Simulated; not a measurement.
# P2Co2In8, a composed functional: a self-consistent calculation at fixed positions

Program: an electronic-structure code (development build), plane waves with its own PAW datasets. The cell is a known structure type with other elements put in, then strained and with its atoms displaced. It was generated, and needn't be a real material.

## Input

Lengths are in Å, energies in eV and positions fractional. Keys for the starting density, mixing and convergence are left out.

```yaml
crystal:
  lattice:
    - [6.712827, -0.007522, -0.033487]
    - [-0.007522, 6.67471, 0.029847]
    - [-0.027346, 0.024374, 5.449507]
  atoms:
    - { symbol: P, position: [0.479553, 0.542425, 0.309992] }
    - { symbol: P, position: [0.458197, 0.44104, 0.749803] }
    - { symbol: Co, position: [0.003026, 0.007205, 0.240611] }
    - { symbol: Co, position: [0.991364, 0.03601, 0.734095] }
    - { symbol: In, position: [0.128446, 0.685317, 0.014854] }
    - { symbol: In, position: [0.307514, 0.196686, 0.006084] }
    - { symbol: In, position: [0.800033, 0.313329, 0.041775] }
    - { symbol: In, position: [0.63148, 0.83794, 0.996389] }
    - { symbol: In, position: [0.13285, 0.364358, 0.529511] }
    - { symbol: In, position: [0.312278, 0.847118, 0.491488] }
    - { symbol: In, position: [0.821247, 0.684549, 0.49506] }
    - { symbol: In, position: [0.628085, 0.146794, 0.480819] }
kpoints:
  mp_grid: { grid: [3, 3, 4], shift: [0.0, 0.5, 0.5] }
magnetization:
  spin_polarized: false
scf:
  occupations: { method: fermi_dirac }
  lower_state_search: "off"
hamiltonian:
  pseudopotentials: { kind: paw }
  xc: { exchange: { rpw86: 0.11, slater: 0.89 }, correlation: pbe }
basis:
  ecutwfc: 420
```

## Result

- Free energy: -54952.9732 eV per cell, -4579.4144 eV per atom (its zero depends on the PAW datasets)
- Energy extrapolated to zero smearing: -54952.8067 eV per cell
- Valence electrons: 148
- k-points at the start of the run: 18
- Spin: not polarised

Electrons near each atom are the smooth valence density's integral over a sphere (radii in Å: P 1.39, Co 1.39, In 1.40). The spheres may overlap, only waves up to 11 Å⁻¹ are summed, and the values aren't ionic charges.

| Atom | Electrons |
|---|---|
| P 1 | 4.44 |
| P 2 | 4.57 |
| Co 3 | 16.52 |
| Co 4 | 16.43 |
| In 5 | 11.43 |
| In 6 | 11.59 |
| In 7 | 11.45 |
| In 8 | 11.40 |
| In 9 | 11.54 |
| In 10 | 11.53 |
| In 11 | 11.45 |
| In 12 | 11.48 |

Long-wave Fourier components of the smooth valence density, as its integral over the cell times exp(-iG·r), in electrons:

| h k l | d, Å | Re | Im |
|---|---|---|---|
| 1 0 0 | 6.713 | 23.9 | -1.18 |
| 0 1 0 | 6.675 | 25.9 | -3.67 |
| 0 0 1 | 5.449 | -2.13 | -3.94 |
| 1 -1 0 | 4.738 | 14.3 | 3.29 |
| 1 1 0 | 4.728 | 13.8 | 0.63 |
| 1 0 -1 | 4.252 | -2.68 | -0.06 |
| 0 1 1 | 4.240 | 3.62 | -3.87 |
| 1 0 1 | 4.210 | 2.34 | 0.80 |
| 0 1 -1 | 4.203 | -3.40 | -1.34 |
| 1 -1 -1 | 3.599 | 6.81 | -4.72 |
| 1 1 -1 | 3.572 | 2.58 | 4.10 |
| 1 1 1 | 3.570 | 2.04 | -4.11 |
| 1 -1 1 | 3.552 | -3.57 | 3.39 |
| 2 0 0 | 3.356 | 4.45 | -7.81 |

This state isn't known to be the ground state.
